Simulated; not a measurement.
# CsAs3Zn4, r2SCAN with spin-orbit coupling: a self-consistent calculation at fixed positions

Program: an electronic-structure code (development build), plane waves with its own PAW datasets. The cell is a known structure type with other elements put in, at an estimated volume. It was generated, and needn't be a real material.

## Input

Lengths are in Å, energies in eV and positions fractional. Keys for the starting density, mixing and convergence are left out.

```yaml
crystal:
  lattice:
    - [4.19887, 0.0, 0.0]
    - [0.0, 4.19887, 0.0]
    - [0.0, 0.0, 10.619844]
  atoms:
    - { symbol: Cs, position: [0.0, 0.0, 0.5] }
    - { symbol: As, position: [0.5, 0.5, 0.27771] }
    - { symbol: As, position: [0.5, 0.5, 0.72229] }
    - { symbol: As, position: [0.0, 0.0, 0.0] }
    - { symbol: Zn, position: [0.0, 0.5, 0.15339] }
    - { symbol: Zn, position: [0.5, 0.0, 0.15339] }
    - { symbol: Zn, position: [0.0, 0.5, 0.84661] }
    - { symbol: Zn, position: [0.5, 0.0, 0.84661] }
kpoints:
  mp_grid: { grid: [4, 4, 2], shift: [0.0, 0.0, 0.0] }
magnetization:
  noncollinear: true
  spin_orbit: true
scf:
  occupations: { method: fermi_dirac, width: 0.0222 }
hamiltonian:
  pseudopotentials: { kind: paw_fr }
  xc: r2scan
basis:
  ecutwfc: 500
```

## Result

- Free energy: -33554.6471 eV per cell, -4194.3309 eV per atom (its zero depends on the PAW datasets)
- Energy extrapolated to zero smearing: -33554.6457 eV per cell
- Valence electrons: 102
- k-points at the start of the run: 12
- Spin: spinor wavefunctions, with every site's spin moment under 0.01 μB

Electrons near each atom are the smooth valence density's integral over a sphere (radii in Å: Cs 1.40, As 1.40, Zn 1.40). The spheres may overlap, only waves up to 11 Å⁻¹ are summed, and the values aren't ionic charges.

| Atom | Electrons |
|---|---|
| Cs 1 | 6.75 |
| As 2 | 14.29 |
| As 3 | 14.29 |
| As 4 | 14.32 |
| Zn 5 | 11.28 |
| Zn 6 | 11.28 |
| Zn 7 | 11.28 |
| Zn 8 | 11.28 |

Long-wave Fourier components of the smooth valence density, as its integral over the cell times exp(-iG·r), in electrons:

| h k l | d, Å | Re | Im |
|---|---|---|---|
| 0 0 1 | 10.620 | 27.8 | 0.00 |
| 0 0 2 | 5.310 | -20.2 | 0.00 |
| 0 1 0 | 4.199 | -7.34 | 0.00 |
| 1 0 0 | 4.199 | -7.34 | 0.00 |
| 0 1 1 | 3.905 | 11.3 | 0.00 |
| 0 1 -1 | 3.905 | 11.3 | 0.00 |
| 1 0 1 | 3.905 | 11.3 | 0.00 |
| 1 0 -1 | 3.905 | 11.3 | 0.00 |
| 0 0 3 | 3.540 | -17.0 | 0.00 |
| 0 1 2 | 3.294 | 34.4 | 0.00 |
| 0 1 -2 | 3.294 | 34.4 | 0.00 |
| 1 0 2 | 3.294 | 34.4 | 0.00 |
| 1 0 -2 | 3.294 | 34.4 | 0.00 |
| 1 1 0 | 2.969 | -0.39 | 0.00 |

This state isn't known to be the ground state.
